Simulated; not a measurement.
# Cl4C2, HSE06: a self-consistent calculation at fixed positions

Program: an electronic-structure code (development build), plane waves with its own PAW datasets. The cell is a known structure type with other elements put in, at an estimated volume. It was generated, and needn't be a real material.

## Input

Lengths are in Å, energies in eV and positions fractional. Keys for the starting density, mixing and convergence are left out.

```yaml
crystal:
  lattice:
    - [0.0, 3.387294, 0.0]
    - [4.774705, -1.693647, 0.0]
    - [-0.880599, 1.693647, -6.725801]
  atoms:
    - { symbol: Cl, position: [0.142, 0.257, 0.973] }
    - { symbol: Cl, position: [0.858, 0.743, 0.027] }
    - { symbol: C, position: [0.843, 0.382, 0.696] }
    - { symbol: C, position: [0.157, 0.618, 0.304] }
    - { symbol: Cl, position: [0.596, 0.799, 0.607] }
    - { symbol: Cl, position: [0.404, 0.201, 0.393] }
kpoints:
  mp_grid: { grid: [4, 2, 2], shift: [0, 0, 0] }
magnetization:
  spin_polarized: false
scf:
  occupations: { method: gaussian, width: 0.0153 }
hamiltonian:
  pseudopotentials: { kind: paw }
  xc: hse06
basis:
  ecutwfc: 420
```

## Result

The hybrid ran on the mesh above. Its free energy and density were then corrected to a 6×4×3 mesh, by adding the change that a PBE run showed between the two meshes.

- Free energy: -4807.4017 eV per cell, -801.2336 eV per atom (its zero depends on the PAW datasets)
- Valence electrons: 36
- k-points at the start of the run: 12
- Spin: not polarised

Electrons near each atom are the smooth valence density's integral over a sphere (radii in Å: Cl 1.28, C 1.06). The spheres may overlap, only waves up to 11 Å⁻¹ are summed, and the values aren't ionic charges.

| Atom | Electrons |
|---|---|
| Cl 1 | 6.03 |
| Cl 2 | 6.03 |
| C 3 | 2.71 |
| C 4 | 2.71 |
| Cl 5 | 6.03 |
| Cl 6 | 6.03 |

Long-wave Fourier components of the smooth valence density, as its integral over the cell times exp(-iG·r), in electrons:

| h k l | d, Å | Re | Im |
|---|---|---|---|
| 0 0 1 | 6.726 | 0.20 | 0.00 |
| 0 1 0 | 4.734 | -1.55 | 0.00 |
| 0 1 -1 | 4.132 | -0.68 | 0.00 |
| 0 1 1 | 3.655 | -1.89 | 0.00 |
| 0 0 2 | 3.363 | 5.83 | 0.00 |
| 1 0 0 | 3.134 | 0.75 | 0.00 |
| 1 -1 1 | 3.134 | 0.76 | 0.00 |
| 1 0 1 | 3.073 | 3.48 | 0.00 |
| 1 -1 0 | 3.073 | 3.49 | 0.00 |
| 0 1 -2 | 2.927 | -4.49 | 0.00 |
| 1 0 -1 | 2.654 | 10.3 | 0.00 |
| 1 -1 2 | 2.654 | 10.3 | 0.00 |
| 0 1 2 | 2.588 | 7.47 | 0.00 |
| 1 0 2 | 2.547 | 6.59 | 0.00 |

This state isn't known to be the ground state.
